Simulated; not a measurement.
# SeCa, r2SCAN: a self-consistent calculation at fixed positions

Program: an electronic-structure code (development build), plane waves with its own PAW datasets. The cell is a known structure type with other elements put in, then strained and with its atoms displaced. It was generated, and needn't be a real material.

## Input

Lengths are in Å, energies in eV and positions fractional. Keys for the starting density, mixing and convergence are left out.

```yaml
crystal:
  lattice:
    - [-0.049001, 2.851004, 2.973136]
    - [2.734374, 0.000775, 2.92336]
    - [2.837924, 2.904779, -0.102775]
  atoms:
    - { symbol: Se, position: [0.019431, 0.950172, 0.006039] }
    - { symbol: Ca, position: [0.504733, 0.459521, 0.532873] }
kpoints:
  mp_grid: { grid: [5, 6, 5], shift: [0.5, 0.0, 0.0] }
magnetization:
  spin_polarized: false
scf:
  occupations: { method: fermi_dirac }
  lower_state_search: "off"
hamiltonian:
  pseudopotentials: { kind: paw }
  xc: r2scan
basis:
  ecutwfc: 500
```

## Result

- Free energy: -7304.3020 eV per cell, -3652.1510 eV per atom (its zero depends on the PAW datasets)
- Energy extrapolated to zero smearing: -7304.3020 eV per cell
- Valence electrons: 26
- k-points at the start of the run: 76
- Spin: not polarised

Electrons near each atom are the smooth valence density's integral over a sphere (radii in Å: Se 1.40, Ca 1.40). The spheres may overlap, only waves up to 11 Å⁻¹ are summed, and the values aren't ionic charges.

| Atom | Electrons |
|---|---|
| Se 1 | 15.23 |
| Ca 2 | 8.48 |

Long-wave Fourier components of the smooth valence density, as its integral over the cell times exp(-iG·r), in electrons:

| h k l | d, Å | Re | Im |
|---|---|---|---|
| 0 0 1 | 3.440 | 5.86 | 0.83 |
| 1 0 0 | 3.356 | 5.58 | -1.26 |
| 1 1 1 | 3.284 | 5.47 | 1.67 |
| 0 1 0 | 3.279 | 5.23 | 2.06 |
| 1 1 0 | 2.996 | 16.3 | 3.34 |
| 1 0 1 | 2.877 | 15.8 | -2.96 |
| 0 1 1 | 2.807 | 15.3 | 3.11 |
| 1 0 -1 | 2.104 | 11.9 | -0.01 |
| 0 1 -1 | 2.093 | 11.0 | 4.49 |
| 2 1 1 | 2.057 | 11.7 | 0.20 |
| 1 1 2 | 2.028 | 11.4 | 0.22 |
| 1 2 1 | 1.997 | 10.3 | 4.44 |
| 1 -1 0 | 1.991 | 10.4 | -4.24 |
| 1 1 -1 | 1.829 | 4.00 | 0.28 |

This state isn't known to be the ground state.
